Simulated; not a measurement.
# Cs2O6N2, PBE: a self-consistent calculation at fixed positions

Program: an electronic-structure code (development build), plane waves with its own PAW datasets. The cell is a known structure type with other elements put in, then strained and with its atoms displaced. It was generated, and needn't be a real material.

## Input

Lengths are in Å, energies in eV and positions fractional. Keys for the starting density, mixing and convergence are left out.

```yaml
crystal:
  lattice:
    - [5.846786, -0.020317, -0.085706]
    - [-0.018574, 5.173488, 0.04056]
    - [-0.072564, 0.037561, 4.868581]
  atoms:
    - { symbol: Cs, position: [0.99051, 0.500918, 0.607731] }
    - { symbol: Cs, position: [0.489875, 0.997024, 0.407578] }
    - { symbol: O, position: [0.99779, 0.001266, 0.265833] }
    - { symbol: O, position: [0.497406, 0.510102, 0.738883] }
    - { symbol: O, position: [0.196163, 0.999074, 0.861787] }
    - { symbol: O, position: [0.807468, 0.002542, 0.870329] }
    - { symbol: O, position: [0.693282, 0.503734, 0.122458] }
    - { symbol: O, position: [0.303713, 0.510949, 0.125235] }
    - { symbol: "N", position: [3.5e-05, 0.999639, 0.004464] }
    - { symbol: "N", position: [0.504959, 0.504288, 0.014174] }
kpoints:
  mp_grid: { grid: [3, 4, 4], shift: [0.0, 0.0, 0.5] }
magnetization:
  spin_polarized: false
scf:
  occupations: { method: fermi_dirac }
  lower_state_search: "off"
hamiltonian:
  pseudopotentials: { kind: paw }
  xc: pbe
basis:
  ecutwfc: 420
```

## Result

- Free energy: -15507.9258 eV per cell, -1550.7926 eV per atom (its zero depends on the PAW datasets)
- Energy extrapolated to zero smearing: -15507.9258 eV per cell
- Valence electrons: 64
- k-points at the start of the run: 24
- Spin: not polarised

Electrons near each atom are the smooth valence density's integral over a sphere (radii in Å: Cs 1.40, O 0.95, N 1.02). The spheres may overlap, only waves up to 11 Å⁻¹ are summed, and the values aren't ionic charges.

| Atom | Electrons |
|---|---|
| Cs 1 | 6.74 |
| Cs 2 | 6.74 |
| O 3 | 5.92 |
| O 4 | 5.83 |
| O 5 | 5.76 |
| O 6 | 5.90 |
| O 7 | 6.07 |
| O 8 | 5.85 |
| N 9 | 6.25 |
| N 10 | 6.47 |

Long-wave Fourier components of the smooth valence density, as the integral over the cell of the density times exp(-iG·r), in electrons:

| h k l | d, Å | Re | Im |
|---|---|---|---|
| 1 0 0 | 5.845 | 0.01 | -0.04 |
| 0 1 0 | 5.173 | 0.01 | 1.02 |
| 0 0 1 | 4.867 | 12.4 | 0.56 |
| 1 -1 0 | 3.887 | 14.5 | 0.17 |
| 1 1 0 | 3.861 | 15.2 | -1.18 |
| 1 0 -1 | 3.795 | 0.02 | -0.11 |
| 1 0 1 | 3.687 | -0.09 | 0.55 |
| 0 1 1 | 3.572 | -0.73 | -0.01 |
| 0 1 -1 | 3.518 | -0.78 | 0.49 |
| 1 -1 -1 | 3.084 | 14.1 | 0.78 |
| 1 1 -1 | 3.036 | 14.0 | 0.65 |
| 1 1 1 | 3.013 | 14.5 | -0.26 |
| 1 -1 1 | 2.992 | 13.8 | 0.12 |
| 2 0 0 | 2.922 | 6.40 | 0.81 |

This state isn't known to be the ground state.
